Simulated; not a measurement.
# CoO, r2SCAN with spin-orbit coupling: a self-consistent calculation at fixed positions

Program: an electronic-structure code (development build), plane waves with its own PAW datasets. The cell is a known structure type with other elements put in, at an estimated volume. It was generated, and needn't be a real material.

## Input

Lengths are in Å, energies in eV and positions fractional. Keys for the starting density, mixing and convergence are left out.

```yaml
crystal:
  lattice:
    - [1.443088, 2.499498, 0.0]
    - [-1.443088, 2.499498, 0.0]
    - [0.0, 0.0, 3.082999]
  atoms:
    - { symbol: Co, position: [0.6667, 0.6666, 0.0], spin: 3, spin_axis: [0.17645, -0.42785, 0.88646] }
    - { symbol: O, position: [0.0, 0.0, 0.5] }
kpoints:
  mp_grid: { grid: [7, 7, 6], shift: [0.0, 0.0, 0.0] }
magnetization:
  noncollinear: true
  spin_orbit: true
scf:
  occupations: { method: fermi_dirac }
hamiltonian:
  pseudopotentials: { kind: paw_fr }
  xc: r2scan
basis:
  ecutwfc: 500
```

## Result

- Free energy: -5697.3373 eV per cell, -2848.6686 eV per atom (its zero depends on the PAW datasets)
- Energy extrapolated to zero smearing: -5697.3342 eV per cell
- Valence electrons: 23
- k-points at the start of the run: 294
- Spin: spinor wavefunctions
- Total spin moment of the cell: about (0.5, -1.3, 2.7) μB

Electrons near each atom are the smooth valence density's integral over a sphere (radii in Å: Co 1.39, O 0.95). The spheres may overlap, only waves up to 11 Å⁻¹ are summed, and the values aren't ionic charges. The spin moments are the program's own, under a smooth weight round each atom that overlaps its neighbours', so an atom can show some of a neighbour's spin and they needn't add up to the total.

| Atom | Electrons | Spin moment (x, y, z), μB |
|---|---|---|
| Co 1 | 16.01 | 0.46, -1.10, 2.29 |
| O 2 | 5.59 | 0.08, -0.20, 0.41 |

Long-wave Fourier components of the smooth valence density, as its integral over the cell times exp(-iG·r), in electrons:

| h k l | d, Å | Re | Im |
|---|---|---|---|
| 0 0 1 | 3.083 | 7.98 | 0.00 |
| 0 1 0 | 2.499 | -1.75 | 9.72 |
| 1 0 0 | 2.499 | -1.75 | 9.72 |
| 1 1 0 | 2.499 | -1.74 | -9.73 |
| 0 1 1 | 1.942 | -7.52 | 8.11 |
| 0 1 -1 | 1.942 | -7.52 | 8.11 |
| 1 0 1 | 1.942 | -7.53 | 8.11 |
| 1 0 -1 | 1.942 | -7.53 | 8.11 |
| 1 1 1 | 1.942 | -7.51 | -8.11 |
| 1 1 -1 | 1.942 | -7.51 | -8.11 |
| 0 0 2 | 1.542 | 9.40 | 0.00 |
| 1 -1 0 | 1.443 | 8.47 | -0.01 |
| 1 2 0 | 1.443 | 8.33 | 0.00 |
| 2 1 0 | 1.443 | 8.47 | -0.01 |

This state isn't known to be the ground state.
